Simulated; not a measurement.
# Pd3Ti3Sn3, a composed functional: a self-consistent calculation at fixed positions

Program: an electronic-structure code (development build), plane waves with its own PAW datasets. The cell is a slab in vacuum. It was generated, and needn't be a real material.

## Input

Lengths are in Å, energies in eV and positions fractional. Keys for the starting density, mixing and convergence are left out.

```yaml
crystal:
  lattice:
    - [7.074576, 0.0, 0.0]
    - [-3.587549, 6.295585, 0.0]
    - [0.0, 0.0, 14.802505]
  atoms:
    - { symbol: Pd, position: [0.321096, 0.02566, 0.073781] }
    - { symbol: Pd, position: [0.740393, 0.73372, 0.060472] }
    - { symbol: Pd, position: [0.99448, 0.283588, 0.043864] }
    - { symbol: Ti, position: [0.615988, 0.041294, 0.205635] }
    - { symbol: Ti, position: [0.373146, 0.384905, 0.218628] }
    - { symbol: Ti, position: [0.037219, 0.582942, 0.191906] }
    - { symbol: Sn, position: [0.355996, 0.662529, 0.05911] }
    - { symbol: Sn, position: [0.647012, 0.32932, 0.07016] }
    - { symbol: Sn, position: [0.030536, 0.986849, 0.205892] }
kpoints:
  mp_grid: { grid: [3, 3, 1], shift: [0.0, 0.0, 0.0] }
magnetization:
  spin_polarized: false
scf:
  occupations: { method: fermi_dirac, width: 0.0167 }
  lower_state_search: "off"
hamiltonian:
  pseudopotentials: { kind: paw }
  xc: { exchange: r2scan, correlation: pbesol }
basis:
  ecutwfc: 500
```

## Result

- Free energy: -46640.4283 eV per cell, -5182.2698 eV per atom (its zero depends on the PAW datasets)
- Energy extrapolated to zero smearing: -46640.4220 eV per cell
- Valence electrons: 132
- k-points at the start of the run: 5
- Spin: not polarised

Electrons near each atom are the smooth valence density's integral over a sphere (radii in Å: Pd 1.40, Ti 1.40, Sn 1.40). The spheres may overlap, only waves up to 11 Å⁻¹ are summed, and the values aren't ionic charges.

| Atom | Electrons |
|---|---|
| Pd 1 | 17.46 |
| Pd 2 | 17.23 |
| Pd 3 | 17.15 |
| Ti 4 | 10.39 |
| Ti 5 | 10.43 |
| Ti 6 | 10.43 |
| Sn 7 | 12.31 |
| Sn 8 | 12.53 |
| Sn 9 | 12.28 |

Long-wave Fourier components of the smooth valence density, as its integral over the cell times exp(-iG·r), in electrons:

| h k l | d, Å | Re | Im |
|---|---|---|---|
| 0 0 1 | 14.803 | 87.7 | -76.6 |
| 0 0 2 | 7.401 | 15.7 | -75.7 |
| 0 1 0 | 6.296 | 4.16 | -5.98 |
| 1 -1 0 | 6.189 | 1.25 | -0.97 |
| 1 0 0 | 6.147 | 0.58 | -2.96 |
| 0 1 1 | 5.793 | -4.09 | -8.52 |
| 0 1 -1 | 5.793 | 3.38 | 3.49 |
| 1 -1 1 | 5.710 | -6.18 | -1.69 |
| 1 -1 -1 | 5.710 | 1.93 | 3.06 |
| 1 0 1 | 5.677 | -6.60 | -0.25 |
| 1 0 -1 | 5.677 | 2.85 | 2.86 |
| 0 0 3 | 4.934 | -2.75 | -34.6 |
| 0 1 2 | 4.795 | -7.59 | -2.29 |
| 0 1 -2 | 4.795 | -6.40 | 4.79 |

This state isn't known to be the ground state.
